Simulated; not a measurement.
# Pt2H8K4, BLYP: a self-consistent calculation at fixed positions

Program: an electronic-structure code (development build), plane waves with its own PAW datasets. The cell is strained, with displaced atoms. It was generated, and needn't be a real material.

## Input

Lengths are in Å, energies in eV and positions fractional. Keys for the starting density, mixing and convergence are left out.

```yaml
crystal:
  lattice:
    - [5.639887, 0.00461, -0.003445]
    - [0.00461, 5.632044, 0.003781]
    - [-0.00499, 0.005476, 8.154784]
  atoms:
    - { symbol: Pt, position: [0.002668, 0.009877, 0.988362] }
    - { symbol: Pt, position: [0.482064, 0.492529, 0.515979] }
    - { symbol: H, position: [0.212851, 0.198171, 0.007236] }
    - { symbol: H, position: [0.310445, 0.683358, 0.518229] }
    - { symbol: H, position: [0.81357, 0.787526, 0.013363] }
    - { symbol: H, position: [0.691928, 0.304475, 0.508862] }
    - { symbol: H, position: [0.019158, 0.982817, 0.18195] }
    - { symbol: H, position: [0.520698, 0.483288, 0.686757] }
    - { symbol: H, position: [0.497539, 0.508773, 0.302685] }
    - { symbol: H, position: [0.990857, 0.000221, 0.801878] }
    - { symbol: K, position: [0.018675, 0.482145, 0.259134] }
    - { symbol: K, position: [0.990684, 0.488878, 0.765832] }
    - { symbol: K, position: [0.477925, 0.989001, 0.253802] }
    - { symbol: K, position: [0.544105, 0.006293, 0.750455] }
kpoints:
  mp_grid: { grid: [3, 3, 3], shift: [0.5, 0.5, 0.5] }
magnetization:
  spin_polarized: false
scf:
  occupations: { method: fermi_dirac }
  lower_state_search: "off"
hamiltonian:
  pseudopotentials: { kind: paw }
  xc: blyp
basis:
  ecutwfc: 420
```

## Result

- Free energy: -31404.3311 eV per cell, -2243.1665 eV per atom (its zero depends on the PAW datasets)
- Energy extrapolated to zero smearing: -31404.3311 eV per cell
- Valence electrons: 80
- k-points at the start of the run: 14
- Spin: not polarised

Electrons near each atom are the smooth valence density's integral over a sphere (radii in Å: Pt 1.40, H 0.66, K 1.40). The spheres may overlap, only waves up to 11 Å⁻¹ are summed, and the values aren't ionic charges.

| Atom | Electrons |
|---|---|
| Pt 1 | 17.53 |
| Pt 2 | 17.73 |
| H 3 | 0.75 |
| H 4 | 0.88 |
| H 5 | 0.71 |
| H 6 | 0.76 |
| H 7 | 0.76 |
| H 8 | 0.92 |
| H 9 | 0.69 |
| H 10 | 0.81 |
| K 11 | 7.83 |
| K 12 | 7.84 |
| K 13 | 7.83 |
| K 14 | 7.85 |

Long-wave Fourier components of the smooth valence density, as its integral over the cell times exp(-iG·r), in electrons:

| h k l | d, Å | Re | Im |
|---|---|---|---|
| 0 0 1 | 8.155 | 0.24 | 2.97 |
| 1 0 0 | 5.640 | 0.27 | -1.47 |
| 0 1 0 | 5.632 | -0.17 | -2.78 |
| 1 0 -1 | 4.641 | 35.7 | 1.54 |
| 0 1 1 | 4.637 | 31.7 | -0.49 |
| 1 0 1 | 4.636 | 27.8 | 1.22 |
| 0 1 -1 | 4.631 | 30.1 | 0.24 |
| 0 0 2 | 4.077 | 2.49 | 0.83 |
| 1 1 0 | 3.989 | 6.01 | 1.07 |
| 1 -1 0 | 3.982 | 6.11 | 3.64 |
| 1 1 1 | 3.583 | -5.44 | -0.44 |
| 1 1 -1 | 3.583 | -0.59 | -5.58 |
| 1 -1 -1 | 3.581 | 3.54 | -2.54 |
| 1 -1 1 | 3.576 | 2.14 | 1.40 |

This state isn't known to be the ground state.
